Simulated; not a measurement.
# Ba2Si2, PBE: a self-consistent calculation at fixed positions

Program: an electronic-structure code (development build), plane waves with its own PAW datasets. The cell matches entry 2311051 of the Crystallography Open Database, at 1.022 times its volume per atom.

## Input

Lengths are in Å, energies in eV and positions fractional. Keys for the starting density, mixing and convergence are left out.

```yaml
crystal:
  lattice:
    - [5.065248, 0.0, 0.0]
    - [2.532624, -6.008686, 0.0]
    - [0.0, 0.0, -4.161603]
  atoms:
    - { symbol: Ba, position: [0.14, 0.72, 0.75] }
    - { symbol: Ba, position: [0.86, 0.28, 0.25] }
    - { symbol: Si, position: [0.438, 0.124, 0.75] }
    - { symbol: Si, position: [0.562, 0.876, 0.25] }
kpoints:
  mp_grid: { grid: [4, 3, 4], shift: [0.0, 0.0, 0.5] }
magnetization:
  spin_polarized: false
scf:
  occupations: { method: fermi_dirac }
  lower_state_search: "off"
hamiltonian:
  pseudopotentials: { kind: paw }
  xc: pbe
basis:
  ecutwfc: 420
```

## Result

- Free energy: -13172.5256 eV per cell, -3293.1314 eV per atom (its zero depends on the PAW datasets)
- Energy extrapolated to zero smearing: -13172.4990 eV per cell
- Valence electrons: 28
- k-points at the start of the run: 14
- Spin: not polarised

Electrons near each atom are the smooth valence density's integral over a sphere (radii in Å: Ba 1.40, Si 1.40). The spheres may overlap, only waves up to 11 Å⁻¹ are summed, and the values aren't ionic charges.

| Atom | Electrons |
|---|---|
| Ba 1 | 7.40 |
| Ba 2 | 7.40 |
| Si 3 | 3.17 |
| Si 4 | 3.17 |

Long-wave Fourier components of the smooth valence density, as its integral over the cell times exp(-iG·r), in electrons:

| h k l | d, Å | Re | Im |
|---|---|---|---|
| 0 1 0 | 6.009 | 1.64 | 0.00 |
| 1 0 0 | 4.668 | 3.27 | 0.00 |
| 1 1 0 | 4.668 | 3.27 | 0.00 |
| 0 1 1 | 3.421 | -5.99 | 0.00 |
| 0 1 -1 | 3.421 | 5.99 | 0.00 |
| 1 2 0 | 3.142 | -7.37 | 0.00 |
| 1 -1 0 | 3.142 | -7.37 | 0.00 |
| 1 0 1 | 3.106 | 6.61 | 0.00 |
| 1 0 -1 | 3.106 | -6.61 | 0.00 |
| 1 1 1 | 3.106 | -6.61 | 0.00 |
| 1 1 -1 | 3.106 | 6.61 | 0.00 |
| 0 2 0 | 3.004 | -6.62 | 0.00 |
| 2 1 0 | 2.533 | 5.48 | 0.00 |
| 1 2 1 | 2.508 | -3.00 | 0.00 |

This state isn't known to be the ground state.
